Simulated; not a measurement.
# Ni12C4, PBE: a self-consistent calculation at fixed positions

Program: an electronic-structure code (development build), plane waves with its own PAW datasets. The cell is strained, with displaced atoms. It was generated, and needn't be a real material.

## Input

Lengths are in Å, energies in eV and positions fractional. Keys for the starting density, mixing and convergence are left out.

```yaml
crystal:
  lattice:
    - [4.572363, 0.003974, -0.000658]
    - [0.0051, 5.86483, 0.003626]
    - [-0.000584, 0.002505, 4.043408]
  atoms:
    - { symbol: Ni, position: [0.529151, 0.736807, 0.132815] }
    - { symbol: Ni, position: [0.973009, 0.247404, 0.651716] }
    - { symbol: Ni, position: [0.023526, 0.749558, 0.370524] }
    - { symbol: Ni, position: [0.47375, 0.23281, 0.876169] }
    - { symbol: Ni, position: [0.316212, 0.424979, 0.341644] }
    - { symbol: Ni, position: [0.196817, 0.565671, 0.83634] }
    - { symbol: Ni, position: [0.800963, 0.056148, 0.15591] }
    - { symbol: Ni, position: [0.686619, 0.939207, 0.666119] }
    - { symbol: Ni, position: [0.672556, 0.56195, 0.679483] }
    - { symbol: Ni, position: [0.829446, 0.442716, 0.164927] }
    - { symbol: Ni, position: [0.164204, 0.949166, 0.845277] }
    - { symbol: Ni, position: [0.318956, 0.057715, 0.315334] }
    - { symbol: C, position: [0.378958, 0.756928, 0.539041] }
    - { symbol: C, position: [0.130399, 0.234613, 0.051613] }
    - { symbol: C, position: [0.873805, 0.756365, 0.955565] }
    - { symbol: C, position: [0.611424, 0.252542, 0.465837] }
kpoints:
  mp_grid: { grid: [4, 3, 5], shift: [0.0, 0.5, 0.0] }
magnetization:
  spin_polarized: false
scf:
  occupations: { method: fermi_dirac }
  lower_state_search: "off"
hamiltonian:
  pseudopotentials: { kind: paw }
  xc: pbe
basis:
  ecutwfc: 420
```

## Result

- Free energy: -71062.7277 eV per cell, -4441.4205 eV per atom (its zero depends on the PAW datasets)
- Energy extrapolated to zero smearing: -71062.6221 eV per cell
- Valence electrons: 232
- k-points at the start of the run: 31
- Spin: not polarised

Electrons near each atom are the smooth valence density's integral over a sphere (radii in Å: Ni 1.38, C 1.06). The spheres may overlap, only waves up to 11 Å⁻¹ are summed, and the values aren't ionic charges.

| Atom | Electrons |
|---|---|
| Ni 1 | 19.89 |
| Ni 2 | 19.69 |
| Ni 3 | 19.69 |
| Ni 4 | 20.03 |
| Ni 5 | 19.81 |
| Ni 6 | 19.57 |
| Ni 7 | 19.86 |
| Ni 8 | 19.94 |
| Ni 9 | 19.73 |
| Ni 10 | 19.53 |
| Ni 11 | 20.02 |
| Ni 12 | 20.07 |
| C 13 | 4.70 |
| C 14 | 4.99 |
| C 15 | 4.84 |
| C 16 | 4.69 |

Long-wave Fourier components of the smooth valence density, as its integral over the cell times exp(-iG·r), in electrons:

| h k l | d, Å | Re | Im |
|---|---|---|---|
| 0 1 0 | 5.865 | 2.56 | -0.60 |
| 1 0 0 | 4.572 | -0.94 | 0.55 |
| 0 0 1 | 4.043 | 5.86 | 0.78 |
| 1 1 0 | 3.609 | -1.51 | 1.77 |
| 1 -1 0 | 3.603 | 3.79 | 0.55 |
| 0 1 1 | 3.331 | 5.88 | -0.85 |
| 0 1 -1 | 3.327 | -0.64 | -1.79 |
| 1 0 -1 | 3.029 | -4.59 | -1.04 |
| 1 0 1 | 3.029 | -8.67 | 2.06 |
| 0 2 0 | 2.932 | 15.4 | -5.53 |
| 1 1 1 | 2.693 | 7.17 | 2.57 |
| 1 1 -1 | 2.692 | 5.74 | -8.09 |
| 1 -1 -1 | 2.691 | -2.19 | -3.37 |
| 1 -1 1 | 2.689 | -10.7 | 1.43 |

This state isn't known to be the ground state.
